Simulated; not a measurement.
# O6Ti2Os2, PBE: a self-consistent calculation at fixed positions

Program: an electronic-structure code (development build), plane waves with its own PAW datasets. The cell is disordered. It was generated, and needn't be a real material.

## Input

Lengths are in Å, energies in eV and positions fractional. Keys for the starting density, mixing and convergence are left out.

```yaml
crystal:
  lattice:
    - [5.267996, -0.016016, 0.336588]
    - [-0.044512, 4.39357, 0.606835]
    - [0.217458, 0.564601, 5.457508]
  atoms:
    - { symbol: O, position: [0.655054, 0.319278, 0.174609] }
    - { symbol: O, position: [0.862548, 0.031686, 0.881574] }
    - { symbol: O, position: [0.938526, 0.112758, 0.188298] }
    - { symbol: O, position: [0.808177, 0.424941, 0.867068] }
    - { symbol: O, position: [0.406406, 0.619653, 0.705724] }
    - { symbol: O, position: [0.398233, 0.237574, 0.018572] }
    - { symbol: Ti, position: [0.108838, 0.625545, 0.090378] }
    - { symbol: Ti, position: [0.533438, 0.147876, 0.614514] }
    - { symbol: Os, position: [0.588872, 0.802134, 0.229152] }
    - { symbol: Os, position: [0.04085, 0.819151, 0.560352] }
kpoints:
  mp_grid: { grid: [4, 4, 4], shift: [0.5, 0.0, 0.5] }
magnetization:
  spin_polarized: false
scf:
  occupations: { method: fermi_dirac }
  lower_state_search: "off"
hamiltonian:
  pseudopotentials: { kind: paw }
  xc: pbe
basis:
  ecutwfc: 420
```

## Result

- Free energy: -31154.3264 eV per cell, -3115.4326 eV per atom (its zero depends on the PAW datasets)
- Energy extrapolated to zero smearing: -31154.1941 eV per cell
- Valence electrons: 92
- k-points at the start of the run: 32
- Spin: not polarised

Electrons near each atom are the smooth valence density's integral over a sphere (radii in Å: O 0.95, Ti 1.40, Os 1.40). The spheres may overlap, only waves up to 11 Å⁻¹ are summed, and the values aren't ionic charges.

| Atom | Electrons |
|---|---|
| O 1 | 5.52 |
| O 2 | 5.50 |
| O 3 | 5.53 |
| O 4 | 5.46 |
| O 5 | 5.46 |
| O 6 | 5.47 |
| Ti 7 | 10.58 |
| Ti 8 | 10.50 |
| Os 9 | 14.52 |
| Os 10 | 14.42 |

Long-wave Fourier components of the smooth valence density, as its integral over the cell times exp(-iG·r), in electrons:

| h k l | d, Å | Re | Im |
|---|---|---|---|
| 0 0 1 | 5.303 | 6.36 | -4.45 |
| 1 0 0 | 5.249 | -1.83 | 8.70 |
| 0 1 0 | 4.307 | 6.64 | 8.43 |
| 1 0 1 | 3.947 | 6.19 | 6.20 |
| 0 1 1 | 3.820 | -4.24 | -9.43 |
| 1 0 -1 | 3.546 | -2.29 | 1.37 |
| 1 -1 0 | 3.379 | -7.36 | -4.35 |
| 1 1 0 | 3.282 | 8.94 | 16.0 |
| 1 1 1 | 3.166 | -9.71 | 3.35 |
| 1 -1 -1 | 3.017 | -12.0 | 9.36 |
| 0 1 -1 | 3.010 | -13.3 | -7.31 |
| 1 -1 1 | 2.708 | 7.23 | 6.06 |
| 0 0 2 | 2.652 | -3.07 | -20.7 |
| 2 0 0 | 2.624 | 17.9 | -6.59 |

This state isn't known to be the ground state.
